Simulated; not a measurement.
# In3Ho, PBE +U with spin-orbit coupling: a self-consistent calculation at fixed positions

Program: an electronic-structure code (development build), plane waves with its own PAW datasets. The cell is a known structure type with other elements put in, at an estimated volume. It was generated, and needn't be a real material.

## Input

Lengths are in Å, energies in eV and positions fractional. Keys for the starting density, mixing and convergence are left out.

```yaml
crystal:
  lattice:
    - [4.531579, 0.0, 0.0]
    - [0.0, 4.531579, 0.0]
    - [0.0, 0.0, 4.531579]
  atoms:
    - { symbol: In, position: [0.0, 0.5, 0.5] }
    - { symbol: In, position: [0.5, 0.0, 0.5] }
    - { symbol: In, position: [0.5, 0.5, 0.0] }
    - { symbol: Ho, position: [0.0, 0.0, 0.0] }
kpoints:
  mp_grid: { grid: [4, 4, 4], shift: [0.0, 0.0, 0.0] }
magnetization:
  noncollinear: true
  spin_orbit: true
scf:
  occupations: { method: fermi_dirac }
hamiltonian:
  pseudopotentials: { kind: paw_fr }
  xc: pbe
  hubbard:
    projectors: all-electron-ortho-atomic
    sites: [{ species: Ho, l: f, u: 6.94, j: 0.59 }]
basis:
  ecutwfc: 420
```

## Result

- Free energy: -28130.2894 eV per cell, -7032.5724 eV per atom (its zero depends on the PAW datasets)
- Energy extrapolated to zero smearing: -28130.2407 eV per cell
- Valence electrons: 60
- k-points at the start of the run: 36 (the crystal's symmetry wasn't imposed)
- Spin: spinor wavefunctions, with every site's spin moment under 0.01 μB

Electrons near each atom are the smooth valence density's integral over a sphere (radii in Å: In 1.40, Ho 1.40). The spheres may overlap, only waves up to 11 Å⁻¹ are summed, and the values aren't ionic charges.

| Atom | Electrons |
|---|---|
| In 1 | 11.54 |
| In 2 | 11.54 |
| In 3 | 11.54 |
| Ho 4 | 18.89 |

Eigenvalues of the Hubbard occupation matrices (spin and orbital together):

- Ho 4 4f: 0.01 0.01 0.11 0.11 1.00 1.00 1.00 1.00 1.00 1.00 1.00 1.00 1.00 1.00

Long-wave Fourier components of the smooth valence density, as its integral over the cell times exp(-iG·r), in electrons:

| h k l | d, Å | Re | Im |
|---|---|---|---|
| 0 0 1 | 4.532 | 6.82 | 0.00 |
| 0 1 0 | 4.532 | 6.82 | 0.00 |
| 1 0 0 | 4.532 | 6.82 | 0.00 |
| 0 1 1 | 3.204 | 5.97 | 0.00 |
| 0 1 -1 | 3.204 | 5.97 | 0.00 |
| 1 0 1 | 3.204 | 5.97 | 0.00 |
| 1 0 -1 | 3.204 | 5.97 | 0.00 |
| 1 1 0 | 3.204 | 5.98 | 0.00 |
| 1 -1 0 | 3.204 | 5.97 | 0.00 |
| 1 1 1 | 2.616 | 31.9 | 0.00 |
| 1 1 -1 | 2.616 | 31.9 | 0.00 |
| 1 -1 1 | 2.616 | 31.9 | 0.00 |
| 1 -1 -1 | 2.616 | 31.9 | 0.00 |
| 0 0 2 | 2.266 | 27.4 | 0.00 |

A later search on this cell and these settings reached a lower state, so the state above isn't the ground state. An open f shell has many self-consistent states, and a run often ends in a higher one.
